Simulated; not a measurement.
# MoSi2, PBE with spin-orbit coupling: a self-consistent calculation at fixed positions

Program: an electronic-structure code (development build), plane waves with its own PAW datasets. The cell is a known structure type with other elements put in, at an estimated volume. It was generated, and needn't be a real material.

## Input

Lengths are in Å, energies in eV and positions fractional. Keys for the starting density, mixing and convergence are left out.

```yaml
crystal:
  lattice:
    - [1.805506, 3.127226, 0.0]
    - [-1.805506, 3.127226, 0.0]
    - [0.0, 0.0, 3.924138]
  atoms:
    - { symbol: Mo, position: [0.0, 0.0, 0.0] }
    - { symbol: Si, position: [0.3333, 0.3334, 0.5] }
    - { symbol: Si, position: [0.6666, 0.6667, 0.5] }
kpoints:
  mp_grid: { grid: [6, 6, 5], shift: [0.0, 0.0, 0.5] }
magnetization:
  noncollinear: true
  spin_orbit: true
scf:
  occupations: { method: fermi_dirac }
hamiltonian:
  pseudopotentials: { kind: paw_fr }
  xc: pbe
basis:
  ecutwfc: 420
```

## Result

- Free energy: -6225.7274 eV per cell, -2075.2425 eV per atom (its zero depends on the PAW datasets)
- Energy extrapolated to zero smearing: -6225.6731 eV per cell
- Valence electrons: 22
- k-points at the start of the run: 39
- Spin: spinor wavefunctions, with every site's spin moment under 0.01 μB

Electrons near each atom are the smooth valence density's integral over a sphere (radii in Å: Mo 1.40, Si 1.40). The spheres may overlap, only waves up to 11 Å⁻¹ are summed, and the values aren't ionic charges.

| Atom | Electrons |
|---|---|
| Mo 1 | 12.49 |
| Si 2 | 4.32 |
| Si 3 | 4.32 |

Long-wave Fourier components of the smooth valence density, as its integral over the cell times exp(-iG·r), in electrons:

| h k l | d, Å | Re | Im |
|---|---|---|---|
| 0 0 1 | 3.924 | 5.78 | 0.00 |
| 0 1 0 | 3.127 | 6.82 | 0.00 |
| 1 0 0 | 3.127 | 6.82 | 0.00 |
| 1 1 0 | 3.127 | 6.82 | 0.00 |
| 0 1 1 | 2.446 | 6.51 | 0.00 |
| 0 1 -1 | 2.446 | 6.51 | 0.00 |
| 1 0 1 | 2.446 | 6.51 | 0.00 |
| 1 0 -1 | 2.446 | 6.51 | 0.00 |
| 1 1 1 | 2.446 | 6.51 | 0.00 |
| 1 1 -1 | 2.446 | 6.51 | 0.00 |
| 0 0 2 | 1.962 | 4.30 | 0.00 |
| 1 -1 0 | 1.806 | 3.30 | 0.00 |
| 1 2 0 | 1.806 | 3.30 | 0.00 |
| 2 1 0 | 1.806 | 3.30 | 0.00 |

This state isn't known to be the ground state.
